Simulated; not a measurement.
# SmPd2In, r2SCAN: a self-consistent calculation at fixed positions

Program: an electronic-structure code (development build), plane waves with its own PAW datasets. The cell is a known structure type with other elements put in, then strained and with its atoms displaced. It was generated, and needn't be a real material.

## Input

Lengths are in Å, energies in eV and positions fractional. Keys for the starting density, mixing and convergence are left out.

```yaml
crystal:
  lattice:
    - [-0.003817, 3.426136, 3.479015]
    - [3.446453, 0.018535, 3.456664]
    - [3.456013, 3.413344, 0.008976]
  atoms:
    - { symbol: Sm, position: [0.498641, 0.526574, 0.476768] }
    - { symbol: Pd, position: [0.295405, 0.237186, 0.208491] }
    - { symbol: Pd, position: [0.722413, 0.763023, 0.750847] }
    - { symbol: In, position: [0.972519, 0.02841, 0.006687] }
kpoints:
  mp_grid: { grid: [5, 5, 5], shift: [0.5, 0.5, 0.0] }
magnetization:
  spin_polarized: false
scf:
  occupations: { method: fermi_dirac }
  lower_state_search: standard
hamiltonian:
  pseudopotentials: { kind: paw }
  xc: r2scan
basis:
  ecutwfc: 500
```

## Result

- Free energy: -27839.3307 eV per cell, -6959.8327 eV per atom (its zero depends on the PAW datasets)
- Energy extrapolated to zero smearing: -27839.2193 eV per cell
- Valence electrons: 65
- k-points at the start of the run: 63
- Spin: not polarised

Electrons near each atom are the smooth valence density's integral over a sphere (radii in Å: Sm 1.40, Pd 1.40, In 1.40). The spheres may overlap, only waves up to 11 Å⁻¹ are summed, and the values aren't ionic charges.

| Atom | Electrons |
|---|---|
| Sm 1 | 13.77 |
| Pd 2 | 17.33 |
| Pd 3 | 17.30 |
| In 4 | 11.50 |

Long-wave Fourier components of the smooth valence density, as its integral over the cell times exp(-iG·r), in electrons:

| h k l | d, Å | Re | Im |
|---|---|---|---|
| 1 0 0 | 3.990 | -8.09 | 1.87 |
| 1 1 1 | 3.984 | -1.16 | -0.28 |
| 0 0 1 | 3.970 | 2.23 | -1.49 |
| 0 1 0 | 3.955 | 0.71 | 0.16 |
| 1 1 0 | 3.463 | -7.40 | -0.15 |
| 0 1 1 | 3.453 | -6.99 | -5.29 |
| 1 0 1 | 3.410 | -7.56 | 0.77 |
| 1 0 -1 | 2.450 | 30.6 | -2.95 |
| 2 1 1 | 2.441 | 31.6 | 1.01 |
| 1 2 1 | 2.441 | 31.8 | -1.24 |
| 1 1 2 | 2.429 | 31.4 | 4.11 |
| 1 -1 0 | 2.424 | 30.5 | 2.25 |
| 0 1 -1 | 2.419 | 31.3 | -5.33 |
| 2 1 0 | 2.092 | 5.32 | 1.02 |

This state isn't known to be the ground state.
